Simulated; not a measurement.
# S4Si2, r2SCAN: a self-consistent calculation at fixed positions

Program: an electronic-structure code (development build), plane waves with its own PAW datasets. The cell is strained, with displaced atoms. It was generated, and needn't be a real material.

## Input

Lengths are in Å, energies in eV and positions fractional. Keys for the starting density, mixing and convergence are left out.

```yaml
crystal:
  lattice:
    - [0.00159, 5.28801, 0.024905]
    - [5.286781, 0.00159, 0.014491]
    - [2.632532, 2.624771, -4.21011]
  atoms:
    - { symbol: S, position: [0.383353, 0.376459, 0.715434] }
    - { symbol: S, position: [0.654406, 0.136418, 0.225602] }
    - { symbol: S, position: [0.870268, 0.883285, 0.762434] }
    - { symbol: S, position: [0.1052, 0.62194, 0.241772] }
    - { symbol: Si, position: [0.979539, 0.993664, 0.022161] }
    - { symbol: Si, position: [0.730824, 0.243743, 0.513279] }
kpoints:
  mp_grid: { grid: [4, 4, 4], shift: [0.0, 0.0, 0.0] }
magnetization:
  spin_polarized: false
scf:
  occupations: { method: fermi_dirac }
  lower_state_search: "off"
hamiltonian:
  pseudopotentials: { kind: paw }
  xc: r2scan
basis:
  ecutwfc: 500
```

## Result

- Free energy: -4905.1216 eV per cell, -817.5203 eV per atom (its zero depends on the PAW datasets)
- Energy extrapolated to zero smearing: -4905.1216 eV per cell
- Valence electrons: 32
- k-points at the start of the run: 36
- Spin: not polarised

Electrons near each atom are the smooth valence density's integral over a sphere (radii in Å: S 1.32, Si 1.40). The spheres may overlap, only waves up to 11 Å⁻¹ are summed, and the values aren't ionic charges.

| Atom | Electrons |
|---|---|
| S 1 | 5.60 |
| S 2 | 5.69 |
| S 3 | 5.56 |
| S 4 | 5.58 |
| Si 5 | 4.38 |
| Si 6 | 4.25 |

Long-wave Fourier components of the smooth valence density, as its integral over the cell times exp(-iG·r), in electrons:

| h k l | d, Å | Re | Im |
|---|---|---|---|
| 1 0 0 | 4.503 | 2.51 | 3.47 |
| 0 1 0 | 4.494 | 2.00 | -2.36 |
| 0 1 1 | 4.472 | 3.16 | 2.86 |
| 1 0 1 | 4.465 | 3.38 | -1.97 |
| 0 0 1 | 4.230 | 0.26 | -0.15 |
| 1 1 1 | 3.740 | -0.01 | 0.09 |
| 1 -1 0 | 3.738 | 0.04 | 0.16 |
| 1 1 0 | 2.817 | 2.14 | 9.64 |
| 1 -1 -1 | 2.805 | 0.81 | -8.84 |
| 1 -1 1 | 2.797 | 0.81 | 9.35 |
| 1 1 2 | 2.787 | 2.69 | -9.04 |
| 2 0 1 | 2.644 | -6.77 | -0.09 |
| 0 2 1 | 2.643 | -6.86 | -0.31 |
| 1 0 -1 | 2.498 | 0.55 | 0.85 |

This state isn't known to be the ground state.
